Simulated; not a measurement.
# Pt4Sr, a composed functional: a self-consistent calculation at fixed positions

Program: an electronic-structure code (development build), plane waves with its own PAW datasets. The cell is a known structure type with other elements put in, at an estimated volume. It was generated, and needn't be a real material.

## Input

Lengths are in Å, energies in eV and positions fractional. Keys for the starting density, mixing and convergence are left out.

```yaml
crystal:
  lattice:
    - [0.0, 4.371727, 0.0]
    - [4.371727, 0.0, 0.0]
    - [2.185863, 2.185863, -5.181839]
  atoms:
    - { symbol: Pt, position: [0.75, 0.25, 0.5] }
    - { symbol: Pt, position: [0.25, 0.75, 0.5] }
    - { symbol: Pt, position: [0.377, 0.377, 0.246] }
    - { symbol: Pt, position: [0.623, 0.623, 0.754] }
    - { symbol: Sr, position: [0.0, 0.0, 0.0] }
kpoints:
  mp_grid: { grid: [3, 3, 2], shift: [0, 0, 0] }
magnetization:
  spin_polarized: false
scf:
  occupations: { method: fermi_dirac }
hamiltonian:
  pseudopotentials: { kind: paw }
  xc:
    exchange: hjs_pbesol
    correlation: pbesol
    exx: { coeff: 0.167, omega: 0.189 }
basis:
  ecutwfc: 420
```

## Result

The hybrid ran on the mesh above. Its free energy and density were then corrected to a 5×5×4 mesh, by adding the change that a PBEsol run showed between the two meshes.

- Free energy: -53141.1673 eV per cell, -10628.2335 eV per atom (its zero depends on the PAW datasets)
- Valence electrons: 82
- k-points at the start of the run: 8
- Spin: not polarised

Electrons near each atom are the smooth valence density's integral over a sphere (radii in Å: Pt 1.40, Sr 1.40). The spheres may overlap, only waves up to 11 Å⁻¹ are summed, and the values aren't ionic charges.

| Atom | Electrons |
|---|---|
| Pt 1 | 17.14 |
| Pt 2 | 17.14 |
| Pt 3 | 17.22 |
| Pt 4 | 17.22 |
| Sr 5 | 8.03 |

Long-wave Fourier components of the smooth valence density, as its integral over the cell times exp(-iG·r), in electrons:

| h k l | d, Å | Re | Im |
|---|---|---|---|
| 0 0 1 | 5.182 | -22.0 | 0.00 |
| 1 0 1 | 4.028 | -13.1 | 0.00 |
| 0 1 0 | 4.028 | -13.1 | 0.00 |
| 0 1 1 | 4.028 | -13.1 | 0.00 |
| 1 0 0 | 4.028 | -13.1 | 0.00 |
| 1 1 1 | 3.091 | 4.66 | 0.00 |
| 1 -1 0 | 3.091 | 4.67 | 0.00 |
| 0 1 2 | 2.711 | 17.3 | 0.00 |
| 0 1 -1 | 2.711 | 17.3 | 0.00 |
| 1 0 2 | 2.711 | 17.3 | 0.00 |
| 1 0 -1 | 2.711 | 17.3 | 0.00 |
| 1 1 0 | 2.655 | 23.5 | 0.00 |
| 1 1 2 | 2.655 | 23.6 | 0.00 |
| 1 -1 1 | 2.655 | 23.6 | 0.00 |

This state isn't known to be the ground state.
